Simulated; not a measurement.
# Fe4Sb4Se4, PBE: a self-consistent calculation at fixed positions

Program: an electronic-structure code (development build), plane waves with its own PAW datasets. The cell is a known structure type with other elements put in, then strained and with its atoms displaced. It was generated, and needn't be a real material.

## Input

Lengths are in Å, energies in eV and positions fractional. Keys for the starting density, mixing and convergence are left out.

```yaml
crystal:
  lattice:
    - [6.364881, -0.136903, 0.086003]
    - [-0.134856, 6.0774, -0.094558]
    - [2.477377, -0.140494, 5.640977]
  atoms:
    - { symbol: Fe, position: [0.703683, 0.010006, 0.300841] }
    - { symbol: Fe, position: [0.294165, 0.513429, 0.199885] }
    - { symbol: Fe, position: [0.28363, 0.987905, 0.715772] }
    - { symbol: Fe, position: [0.686701, 0.479798, 0.81121] }
    - { symbol: Sb, position: [0.143968, 0.12563, 0.143588] }
    - { symbol: Sb, position: [0.85399, 0.62496, 0.36503] }
    - { symbol: Sb, position: [0.85023, 0.860304, 0.857664] }
    - { symbol: Sb, position: [0.140165, 0.370119, 0.628472] }
    - { symbol: Se, position: [0.653071, 0.144022, 0.664473] }
    - { symbol: Se, position: [0.348451, 0.651678, 0.829344] }
    - { symbol: Se, position: [0.353748, 0.866509, 0.348674] }
    - { symbol: Se, position: [0.648689, 0.365786, 0.159196] }
kpoints:
  mp_grid: { grid: [3, 3, 3], shift: [0.0, 0.5, 0.5] }
magnetization:
  spin_polarized: false
scf:
  occupations: { method: fermi_dirac }
  lower_state_search: "off"
hamiltonian:
  pseudopotentials: { kind: paw }
  xc: pbe
basis:
  ecutwfc: 420
```

## Result

- Free energy: -65738.5227 eV per cell, -5478.2102 eV per atom (its zero depends on the PAW datasets)
- Energy extrapolated to zero smearing: -65738.4859 eV per cell
- Valence electrons: 188
- k-points at the start of the run: 14
- Spin: not polarised

Electrons near each atom are the smooth valence density's integral over a sphere (radii in Å: Fe 1.40, Sb 1.40, Se 1.40). The spheres may overlap, only waves up to 11 Å⁻¹ are summed, and the values aren't ionic charges.

| Atom | Electrons |
|---|---|
| Fe 1 | 16.18 |
| Fe 2 | 16.12 |
| Fe 3 | 16.27 |
| Fe 4 | 16.34 |
| Sb 5 | 13.19 |
| Sb 6 | 13.13 |
| Sb 7 | 13.17 |
| Sb 8 | 13.12 |
| Se 9 | 15.35 |
| Se 10 | 15.24 |
| Se 11 | 15.35 |
| Se 12 | 15.30 |

Long-wave Fourier components of the smooth valence density, as its integral over the cell times exp(-iG·r), in electrons:

| h k l | d, Å | Re | Im |
|---|---|---|---|
| 0 1 0 | 6.071 | 0.09 | 0.42 |
| 1 0 0 | 5.791 | -19.1 | -0.11 |
| 0 0 1 | 5.605 | -0.09 | 0.78 |
| 1 0 1 | 5.258 | -1.04 | 0.10 |
| 1 -1 0 | 4.249 | -9.79 | -1.34 |
| 0 1 -1 | 4.182 | -12.5 | -0.96 |
| 1 1 0 | 4.135 | 12.2 | -1.79 |
| 1 -1 1 | 4.084 | 35.0 | -3.99 |
| 0 1 1 | 4.057 | -14.6 | 1.03 |
| 1 1 1 | 3.874 | 34.1 | 2.79 |
| 1 0 -1 | 3.388 | -2.20 | 1.40 |
| 2 0 1 | 3.160 | 0.72 | -2.16 |
| 1 0 2 | 3.069 | -3.04 | -1.02 |
| 0 2 0 | 3.035 | 34.7 | 1.92 |

This state isn't known to be the ground state.
